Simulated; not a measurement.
# As2V2TiO8, a composed functional: a self-consistent calculation at fixed positions

Program: an electronic-structure code (development build), plane waves with its own PAW datasets. The cell is a known structure type with other elements put in, at an estimated volume. It was generated, and needn't be a real material.

## Input

Lengths are in Å, energies in eV and positions fractional. Keys for the starting density, mixing and convergence are left out.

```yaml
crystal:
  lattice:
    - [5.12425271, 0.0, 0.0]
    - [0.38313183, 6.72650819, 0.0]
    - [-2.00727453, -1.72821769, 4.63401696]
  atoms:
    - { symbol: As, position: [0.8647, 0.2761, 0.138] }
    - { symbol: As, position: [0.1353, 0.7239, 0.862] }
    - { symbol: V, position: [0.2303, 0.1857, 0.7357] }
    - { symbol: V, position: [0.7697, 0.8143, 0.2643] }
    - { symbol: Ti, position: [0.5, 0.5, 0.5] }
    - { symbol: O, position: [0.6336, 0.1554, 0.7986] }
    - { symbol: O, position: [0.3664, 0.8446, 0.2014] }
    - { symbol: O, position: [0.1838, 0.3332, 0.129] }
    - { symbol: O, position: [0.8162, 0.6668, 0.871] }
    - { symbol: O, position: [0.733, 0.5045, 0.2921] }
    - { symbol: O, position: [0.267, 0.4955, 0.7079] }
    - { symbol: O, position: [0.9082, 0.1212, 0.3429] }
    - { symbol: O, position: [0.0918, 0.8788, 0.6571] }
kpoints:
  mp_grid: { grid: [4, 3, 4], shift: [0.0, 0.0, 0.5] }
magnetization:
  spin_polarized: false
scf:
  occupations: { method: fermi_dirac, width: 0.0106 }
  lower_state_search: "off"
hamiltonian:
  pseudopotentials: { kind: paw }
  xc: { exchange: rpw86, correlation: lda }
basis:
  ecutwfc: 420
```

## Result

- Free energy: -22956.9942 eV per cell, -1765.9226 eV per atom (its zero depends on the PAW datasets)
- Energy extrapolated to zero smearing: -22956.9911 eV per cell
- Valence electrons: 116
- k-points at the start of the run: 24
- Spin: not polarised

Electrons near each atom are the smooth valence density's integral over a sphere (radii in Å: As 1.40, V 1.40, Ti 1.40, O 0.95). The spheres may overlap, only waves up to 11 Å⁻¹ are summed, and the values aren't ionic charges.

| Atom | Electrons |
|---|---|
| As 1 | 16.62 |
| As 2 | 16.62 |
| V 3 | 12.36 |
| V 4 | 12.36 |
| Ti 5 | 11.51 |
| O 6 | 5.83 |
| O 7 | 5.83 |
| O 8 | 5.86 |
| O 9 | 5.86 |
| O 10 | 5.91 |
| O 11 | 5.91 |
| O 12 | 5.86 |
| O 13 | 5.86 |

Long-wave Fourier components of the smooth valence density, as its integral over the cell times exp(-iG·r), in electrons:

| h k l | d, Å | Re | Im |
|---|---|---|---|
| 0 1 0 | 6.303 | -8.07 | 0.00 |
| 1 0 0 | 4.731 | 14.1 | 0.00 |
| 0 0 1 | 4.634 | 6.25 | 0.00 |
| 0 1 -1 | 4.573 | 5.84 | 0.00 |
| 1 0 -1 | 4.205 | -18.6 | 0.00 |
| 1 1 -1 | 3.972 | 13.9 | 0.00 |
| 1 -1 0 | 3.946 | 7.76 | 0.00 |
| 1 1 0 | 3.640 | 8.99 | 0.00 |
| 0 1 1 | 3.233 | -1.04 | 0.00 |
| 0 2 -1 | 3.172 | -49.0 | 0.00 |
| 1 -1 -1 | 3.162 | -38.9 | 0.00 |
| 0 2 0 | 3.151 | -21.9 | 0.00 |
| 1 2 -1 | 2.880 | 12.9 | 0.00 |
| 1 -1 1 | 2.868 | -2.26 | 0.00 |

This state isn't known to be the ground state.
